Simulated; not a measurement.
# HgYbSc3SnB, r2SCAN: a self-consistent calculation at fixed positions

Program: an electronic-structure code (development build), plane waves with its own PAW datasets. The cell is a stack of two films. It was generated, and needn't be a real material.

## Input

Lengths are in Å, energies in eV and positions fractional. Keys for the starting density, mixing and convergence are left out.

```yaml
crystal:
  lattice:
    - [4.74354, 0.033705, 0.109892]
    - [-0.028415, -4.15781, -0.043433]
    - [0.174356, 0.08174, 7.982971]
  atoms:
    - { symbol: Hg, position: [0.535124, 0.709195, 0.160075] }
    - { symbol: Yb, position: [0.041293, 0.19757, 0.163041] }
    - { symbol: Sc, position: [0.701177, 0.006282, 0.773656] }
    - { symbol: Sc, position: [0.203863, 0.474694, 0.773364] }
    - { symbol: Sc, position: [0.672702, 0.478041, 0.476942] }
    - { symbol: Sn, position: [0.184953, 0.005864, 0.487898] }
    - { symbol: B, position: [0.702687, 0.489657, 0.77478] }
kpoints:
  mp_grid: { grid: [4, 4, 3], shift: [0.5, 0.5, 0.0] }
magnetization:
  spin_polarized: false
scf:
  occupations: { method: gaussian, width: 0.2237 }
  lower_state_search: standard
hamiltonian:
  pseudopotentials: { kind: paw }
  xc: r2scan
basis:
  ecutwfc: 500
```

## Result

- Free energy: -40251.5315 eV per cell, -5750.2188 eV per atom (its zero depends on the PAW datasets)
- Energy extrapolated to zero smearing: -40251.4574 eV per cell
- Valence electrons: 94
- k-points at the start of the run: 24
- Spin: not polarised

Electrons near each atom are the smooth valence density's integral over a sphere (radii in Å: Hg 1.40, Yb 1.40, Sc 1.40, Sn 1.40, B 1.15). The spheres may overlap, only waves up to 11 Å⁻¹ are summed, and the values aren't ionic charges.

| Atom | Electrons |
|---|---|
| Hg 1 | 18.68 |
| Yb 2 | 22.04 |
| Sc 3 | 9.91 |
| Sc 4 | 9.58 |
| Sc 5 | 9.51 |
| Sn 6 | 12.43 |
| B 7 | 3.01 |

Long-wave Fourier components of the smooth valence density, as its integral over the cell times exp(-iG·r), in electrons:

| h k l | d, Å | Re | Im |
|---|---|---|---|
| 0 0 1 | 7.976 | 2.30 | -14.8 |
| 1 0 0 | 4.740 | 3.00 | -1.97 |
| 1 0 1 | 4.157 | -2.21 | -1.47 |
| 0 1 0 | 4.157 | 2.70 | -6.37 |
| 1 0 -1 | 3.997 | 4.07 | 5.72 |
| 0 0 2 | 3.988 | -14.7 | -21.7 |
| 0 1 -1 | 3.717 | -0.09 | 3.27 |
| 0 1 1 | 3.656 | -3.04 | -3.86 |
| 1 -1 0 | 3.146 | 18.6 | 22.6 |
| 1 0 2 | 3.121 | -3.26 | -6.48 |
| 1 1 0 | 3.105 | 4.60 | -32.2 |
| 1 0 -2 | 2.986 | 0.94 | 0.74 |
| 1 -1 1 | 2.973 | 10.8 | 11.7 |
| 1 1 1 | 2.907 | -41.3 | -6.91 |

This state isn't known to be the ground state.
